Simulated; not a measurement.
# Pt8Si2Y2, r2SCAN: a self-consistent calculation at fixed positions

Program: an electronic-structure code (development build), plane waves with its own PAW datasets. The cell is a known structure type with other elements put in, then strained and with its atoms displaced. It was generated, and needn't be a real material.

## Input

Lengths are in Å, energies in eV and positions fractional. Keys for the starting density, mixing and convergence are left out.

```yaml
crystal:
  lattice:
    - [2.553795, 4.164989, 0.024204]
    - [-2.477949, 4.121198, -0.041449]
    - [0.101333, -0.015368, 7.553023]
  atoms:
    - { symbol: Pt, position: [0.313125, 0.354037, 0.019633] }
    - { symbol: Pt, position: [0.630609, 0.656803, 0.998624] }
    - { symbol: Si, position: [0.334512, 0.326093, 0.507663] }
    - { symbol: Si, position: [0.632475, 0.678207, 0.514509] }
    - { symbol: "Y", position: [0.970981, 0.019268, 0.993342] }
    - { symbol: Pt, position: [0.483698, 0.557915, 0.266642] }
    - { symbol: Pt, position: [0.474497, 0.991192, 0.333858] }
    - { symbol: Pt, position: [0.948269, 0.507991, 0.287563] }
    - { symbol: Pt, position: [0.983117, 0.523949, 0.69053] }
    - { symbol: Pt, position: [0.49441, 0.994234, 0.708449] }
    - { symbol: Pt, position: [0.517235, 0.452088, 0.694748] }
    - { symbol: "Y", position: [0.020687, 0.959133, 0.5008] }
kpoints:
  mp_grid: { grid: [4, 4, 3], shift: [0.0, 0.0, 0.0] }
magnetization:
  spin_polarized: false
scf:
  occupations: { method: fermi_dirac, width: 0.0964 }
  lower_state_search: "off"
hamiltonian:
  pseudopotentials: { kind: paw }
  xc: r2scan
basis:
  ecutwfc: 500
```

## Result

- Free energy: -109274.5937 eV per cell, -9106.2161 eV per atom (its zero depends on the PAW datasets)
- Energy extrapolated to zero smearing: -109274.5460 eV per cell
- Valence electrons: 174
- k-points at the start of the run: 26
- Spin: not polarised

Electrons near each atom are the smooth valence density's integral over a sphere (radii in Å: Pt 1.40, Si 1.40, Y 1.40). The spheres may overlap, only waves up to 11 Å⁻¹ are summed, and the values aren't ionic charges.

| Atom | Electrons |
|---|---|
| Pt 1 | 17.56 |
| Pt 2 | 17.75 |
| Si 3 | 8.04 |
| Si 4 | 8.65 |
| Y 5 | 9.08 |
| Pt 6 | 18.91 |
| Pt 7 | 18.90 |
| Pt 8 | 18.27 |
| Pt 9 | 18.35 |
| Pt 10 | 18.52 |
| Pt 11 | 18.71 |
| Y 12 | 9.55 |

Long-wave Fourier components of the smooth valence density, as its integral over the cell times exp(-iG·r), in electrons:

| h k l | d, Å | Re | Im |
|---|---|---|---|
| 0 0 1 | 7.551 | -3.46 | -0.86 |
| 1 0 0 | 4.334 | -31.4 | 0.70 |
| 0 1 0 | 4.266 | -29.8 | 6.46 |
| 1 1 0 | 4.143 | -24.8 | -8.16 |
| 1 0 1 | 3.793 | -6.71 | -0.73 |
| 0 0 2 | 3.776 | -18.3 | -6.75 |
| 0 1 -1 | 3.754 | -15.7 | -6.03 |
| 1 0 -1 | 3.726 | -0.89 | -0.74 |
| 0 1 1 | 3.675 | -4.13 | 1.06 |
| 1 1 -1 | 3.639 | 13.2 | 0.96 |
| 1 1 1 | 3.625 | -5.54 | -0.92 |
| 1 0 2 | 2.876 | 12.3 | -4.47 |
| 0 1 -2 | 2.863 | 21.0 | -14.6 |
| 1 0 -2 | 2.818 | 14.1 | -3.59 |

This state isn't known to be the ground state.
